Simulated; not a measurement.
# Re4I4S4, PBE: a self-consistent calculation at fixed positions

Program: an electronic-structure code (development build), plane waves with its own PAW datasets. The cell is a known structure type with other elements put in, then strained and with its atoms displaced. It was generated, and needn't be a real material.

## Input

Lengths are in Å, energies in eV and positions fractional. Keys for the starting density, mixing and convergence are left out.

```yaml
crystal:
  lattice:
    - [3.1e-05, 5.22992, 5.229728]
    - [5.229526, 0.000188, 5.229572]
    - [5.229387, 5.229626, 0.000326]
  atoms:
    - { symbol: Re, position: [0.386982, 0.423106, 0.389453] }
    - { symbol: Re, position: [0.786372, 0.432648, 0.395992] }
    - { symbol: Re, position: [0.390634, 0.408614, 0.79601] }
    - { symbol: Re, position: [0.414034, 0.780059, 0.414809] }
    - { symbol: I, position: [0.122949, 0.142374, 0.127707] }
    - { symbol: I, position: [0.628009, 0.104989, 0.145092] }
    - { symbol: I, position: [0.11586, 0.132091, 0.636268] }
    - { symbol: I, position: [0.118305, 0.610811, 0.130307] }
    - { symbol: S, position: [0.62099, 0.625964, 0.647873] }
    - { symbol: S, position: [0.117168, 0.637493, 0.611834] }
    - { symbol: S, position: [0.648684, 0.624263, 0.096629] }
    - { symbol: S, position: [0.658431, 0.077895, 0.642367] }
kpoints:
  mp_grid: { grid: [3, 3, 3], shift: [0.0, 0.0, 0.0] }
magnetization:
  spin_polarized: false
scf:
  occupations: { method: fermi_dirac }
  lower_state_search: "off"
hamiltonian:
  pseudopotentials: { kind: paw }
  xc: pbe
basis:
  ecutwfc: 420
```

## Result

- Free energy: -77131.0553 eV per cell, -6427.5879 eV per atom (its zero depends on the PAW datasets)
- Energy extrapolated to zero smearing: -77130.8684 eV per cell
- Valence electrons: 152
- k-points at the start of the run: 14
- Spin: not polarised

Electrons near each atom are the smooth valence density's integral over a sphere (radii in Å: Re 1.40, I 1.40, S 1.32). The spheres may overlap, only waves up to 11 Å⁻¹ are summed, and the values aren't ionic charges.

| Atom | Electrons |
|---|---|
| Re 1 | 13.54 |
| Re 2 | 13.66 |
| Re 3 | 13.56 |
| Re 4 | 13.68 |
| I 5 | 15.09 |
| I 6 | 15.09 |
| I 7 | 15.06 |
| I 8 | 15.14 |
| S 9 | 5.49 |
| S 10 | 5.53 |
| S 11 | 5.36 |
| S 12 | 5.12 |

Long-wave Fourier components of the smooth valence density, as its integral over the cell times exp(-iG·r), in electrons:

| h k l | d, Å | Re | Im |
|---|---|---|---|
| 1 1 1 | 6.039 | -12.9 | 26.0 |
| 1 0 0 | 6.039 | -11.0 | -21.7 |
| 0 1 0 | 6.038 | -17.4 | -19.1 |
| 0 0 1 | 6.038 | -13.4 | -23.8 |
| 1 0 1 | 5.230 | 17.0 | 0.47 |
| 1 1 0 | 5.229 | 9.33 | -0.52 |
| 0 1 1 | 5.229 | 14.6 | -1.21 |
| 2 1 1 | 3.698 | 3.07 | 0.88 |
| 1 -1 0 | 3.698 | 7.41 | 8.68 |
| 1 2 1 | 3.698 | 5.33 | -2.69 |
| 1 1 2 | 3.698 | 3.85 | -0.89 |
| 1 0 -1 | 3.698 | 4.28 | -0.62 |
| 0 1 -1 | 3.698 | 5.28 | -6.16 |
| 2 0 1 | 3.154 | -5.96 | -20.8 |

This state isn't known to be the ground state.
